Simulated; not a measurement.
# CaAu2Ge2, PBE with spin-orbit coupling: a self-consistent calculation at fixed positions

Program: an electronic-structure code (development build), plane waves with its own PAW datasets. The cell is strained, with displaced atoms. It was generated, and needn't be a real material.

## Input

Lengths are in Å, energies in eV and positions fractional. Keys for the starting density, mixing and convergence are left out.

```yaml
crystal:
  lattice:
    - [0.005233, 4.433935, -0.00982]
    - [4.346693, 0.005233, -0.013342]
    - [2.191368, 2.230922, -4.99931]
  atoms:
    - { symbol: Ca, position: [0.987699, 0.995582, 0.007438] }
    - { symbol: Au, position: [0.739091, 0.230611, 0.511896] }
    - { symbol: Au, position: [0.233759, 0.765436, 0.495508] }
    - { symbol: Ge, position: [0.394268, 0.39171, 0.218019] }
    - { symbol: Ge, position: [0.626049, 0.633376, 0.755265] }
kpoints:
  mp_grid: { grid: [5, 5, 4], shift: [0.5, 0.0, 0.5] }
magnetization:
  noncollinear: true
  spin_orbit: true
scf:
  occupations: { method: fermi_dirac, width: 0.1407 }
hamiltonian:
  pseudopotentials: { kind: paw_fr }
  xc: pbe
basis:
  ecutwfc: 420
```

## Result

- Free energy: -36782.5289 eV per cell, -7356.5058 eV per atom (its zero depends on the PAW datasets)
- Energy extrapolated to zero smearing: -36782.4722 eV per cell
- Valence electrons: 76
- k-points at the start of the run: 50
- Spin: spinor wavefunctions, with every site's spin moment under 0.01 μB

Electrons near each atom are the smooth valence density's integral over a sphere (radii in Å: Ca 1.40, Au 1.40, Ge 1.40). The spheres may overlap, only waves up to 11 Å⁻¹ are summed, and the values aren't ionic charges.

| Atom | Electrons |
|---|---|
| Ca 1 | 8.44 |
| Au 2 | 18.04 |
| Au 3 | 18.05 |
| Ge 4 | 13.21 |
| Ge 5 | 13.38 |

Long-wave Fourier components of the smooth valence density, as its integral over the cell times exp(-iG·r), in electrons:

| h k l | d, Å | Re | Im |
|---|---|---|---|
| 0 0 1 | 4.988 | -21.0 | 0.61 |
| 1 0 1 | 4.058 | -11.8 | -0.24 |
| 1 0 0 | 4.045 | -9.27 | 1.63 |
| 0 1 1 | 3.994 | -11.9 | -0.19 |
| 0 1 0 | 3.976 | -6.08 | 1.49 |
| 1 1 1 | 3.108 | 1.35 | -2.63 |
| 1 -1 0 | 3.100 | 1.57 | -1.17 |
| 1 0 2 | 2.666 | 17.7 | 1.08 |
| 1 0 -1 | 2.655 | 15.8 | -0.80 |
| 0 1 2 | 2.649 | 14.8 | 0.53 |
| 1 1 2 | 2.647 | 28.3 | 1.20 |
| 1 -1 -1 | 2.635 | 28.0 | 2.26 |
| 0 1 -1 | 2.633 | 12.1 | -1.47 |
| 1 -1 1 | 2.632 | 26.7 | 1.17 |

This state isn't known to be the ground state.
